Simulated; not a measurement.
# Ba2Mn2P2Se2, PBE: a self-consistent calculation at fixed positions

Program: an electronic-structure code (development build), plane waves with its own PAW datasets. The cell is a known structure type with other elements put in, then strained and with its atoms displaced. It was generated, and needn't be a real material.

## Input

Lengths are in Å, energies in eV and positions fractional. Keys for the starting density, mixing and convergence are left out.

```yaml
crystal:
  lattice:
    - [4.403886, 0.016449, -0.024339]
    - [0.016449, 4.399275, 0.005838]
    - [-0.055349, 0.013276, 10.136212]
  atoms:
    - { symbol: Ba, position: [0.233684, 0.22311, 0.321139] }
    - { symbol: Ba, position: [0.78323, 0.735203, 0.663416] }
    - { symbol: Mn, position: [0.220017, 0.813725, 0.006958], spin: 4.5 }
    - { symbol: Mn, position: [0.764755, 0.261982, 0.014042], spin: -4.5 }
    - { symbol: P, position: [0.717768, 0.762028, 0.166178] }
    - { symbol: P, position: [0.191107, 0.181271, 0.854066] }
    - { symbol: Se, position: [0.323467, 0.767378, 0.47573] }
    - { symbol: Se, position: [0.79847, 0.243075, 0.50508] }
kpoints:
  mp_grid: { grid: [4, 4, 2], shift: [0.0, 0.5, 0.5] }
magnetization:
  spin_polarized: true
  magnetic_field: 48.29
scf:
  occupations: { method: methfessel_paxton, width: 0.0144 }
hamiltonian:
  pseudopotentials: { kind: paw }
  xc: pbe
basis:
  ecutwfc: 420
```

## Result

- Free energy: -32148.1392 eV per cell, -4018.5174 eV per atom (its zero depends on the PAW datasets)
- Energy extrapolated to zero smearing: -32148.1392 eV per cell
- Valence electrons: 92
- k-points at the start of the run: 16
- Spin: collinear
- Total spin moment of the cell: about 0.2 μB

Electrons near each atom are the smooth valence density's integral over a sphere (radii in Å: Ba 1.40, Mn 1.40, P 1.39, Se 1.40). The spheres may overlap, only waves up to 11 Å⁻¹ are summed, and the values aren't ionic charges. The spin moments are the program's own, from other spheres that don't overlap.

| Atom | Electrons | Spin moment, μB |
|---|---|---|
| Ba 1 | 7.64 | 0.00 |
| Ba 2 | 7.58 | 0.00 |
| Mn 3 | 14.10 | -3.46 |
| Mn 4 | 13.94 | 3.87 |
| P 5 | 4.31 | 0.03 |
| P 6 | 4.47 | 0.02 |
| Se 7 | 15.23 | -0.01 |
| Se 8 | 15.24 | -0.02 |

Long-wave Fourier components of the smooth valence density, as its integral over the cell times exp(-iG·r), in electrons:

| h k l | d, Å | Re | Im |
|---|---|---|---|
| 0 0 1 | 10.136 | -5.27 | -4.50 |
| 0 0 2 | 5.068 | 42.7 | -0.44 |
| 1 0 0 | 4.404 | 3.92 | 0.97 |
| 0 1 0 | 4.399 | 7.99 | -0.70 |
| 1 0 -1 | 4.055 | 10.9 | -4.03 |
| 0 1 1 | 4.039 | -0.18 | -2.03 |
| 0 1 -1 | 4.032 | 5.42 | -0.55 |
| 1 0 1 | 4.023 | -1.45 | 1.23 |
| 0 0 3 | 3.379 | 3.42 | -6.27 |
| 1 0 -2 | 3.342 | -14.6 | 2.65 |
| 0 1 2 | 3.327 | 9.99 | 0.61 |
| 0 1 -2 | 3.318 | -0.69 | -2.98 |
| 1 0 2 | 3.306 | 16.3 | -0.02 |
| 1 1 0 | 3.124 | 30.5 | -15.2 |

This state isn't known to be the ground state.
